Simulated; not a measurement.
# Tm4S6, PBE: a self-consistent calculation at fixed positions

Program: an electronic-structure code (development build), plane waves with its own PAW datasets. The cell is a slab in vacuum. It was generated, and needn't be a real material.

## Input

Lengths are in Å, energies in eV and positions fractional. Keys for the starting density, mixing and convergence are left out.

```yaml
crystal:
  lattice:
    - [6.773868, 0.0, 0.0]
    - [-0.004224, -7.229589, 0.0]
    - [0.0, 0.0, 17.000607]
  atoms:
    - { symbol: Tm, position: [0.996758, 0.754006, 0.207069], spin: 2.0 }
    - { symbol: Tm, position: [0.000912, 0.324343, 0.089195], spin: 2.0 }
    - { symbol: Tm, position: [0.503932, 0.815373, 0.085188], spin: 2.0 }
    - { symbol: Tm, position: [0.506831, 0.241201, 0.20819], spin: 2.0 }
    - { symbol: S, position: [0.840869, 0.389229, 0.238666] }
    - { symbol: S, position: [0.864897, 0.662107, 0.050899] }
    - { symbol: S, position: [0.297485, 0.521745, 0.144714] }
    - { symbol: S, position: [0.651293, 0.18953, 0.051407] }
    - { symbol: S, position: [0.649432, 0.887923, 0.23297] }
    - { symbol: S, position: [0.212904, 0.047855, 0.144146] }
kpoints:
  mp_grid: { grid: [3, 3, 1], shift: [0.0, 0.5, 0.0] }
magnetization:
  spin_polarized: true
scf:
  occupations: { method: fermi_dirac }
hamiltonian:
  pseudopotentials: { kind: paw }
  xc: pbe
basis:
  ecutwfc: 420
```

## Result

- Free energy: -57072.8929 eV per cell, -5707.2893 eV per atom (its zero depends on the PAW datasets)
- Energy extrapolated to zero smearing: -57072.4883 eV per cell
- Valence electrons: 128
- k-points at the start of the run: 5
- Spin: collinear
- Total spin moment of the cell: about 7.6 μB

Electrons near each atom are the smooth valence density's integral over a sphere (radii in Å: Tm 1.40, S 1.32). The spheres may overlap, only waves up to 11 Å⁻¹ are summed, and the values aren't ionic charges. The spin moments are the program's own, from other spheres that don't overlap.

| Atom | Electrons | Spin moment, μB |
|---|---|---|
| Tm 1 | 20.72 | 1.56 |
| Tm 2 | 20.81 | 1.63 |
| Tm 3 | 20.71 | 1.57 |
| Tm 4 | 20.80 | 1.61 |
| S 5 | 5.29 | 0.15 |
| S 6 | 5.25 | 0.18 |
| S 7 | 5.40 | 0.10 |
| S 8 | 5.22 | 0.21 |
| S 9 | 5.32 | 0.13 |
| S 10 | 5.41 | 0.09 |

Long-wave Fourier components of the smooth valence density, as its integral over the cell times exp(-iG·r), in electrons:

| h k l | d, Å | Re | Im |
|---|---|---|---|
| 0 0 1 | 17.001 | 70.0 | -91.8 |
| 0 0 2 | 8.500 | -22.1 | -79.5 |
| 0 1 0 | 7.230 | -0.46 | -0.76 |
| 1 0 0 | 6.774 | -0.13 | 8.93 |
| 0 1 1 | 6.653 | -2.03 | -0.39 |
| 0 1 -1 | 6.653 | -0.13 | 0.42 |
| 1 0 1 | 6.293 | 4.81 | 3.06 |
| 1 0 -1 | 6.293 | -4.83 | 3.09 |
| 0 0 3 | 5.667 | -38.0 | -14.7 |
| 0 1 2 | 5.507 | -2.43 | 1.66 |
| 0 1 -2 | 5.507 | -1.41 | 0.43 |
| 1 0 2 | 5.298 | -2.36 | -0.81 |
| 1 0 -2 | 5.298 | 2.16 | -0.03 |
| 1 -1 0 | 4.945 | -21.0 | -5.00 |

This state isn't known to be the ground state. An open f shell has many self-consistent states, and a run often ends in a higher one.
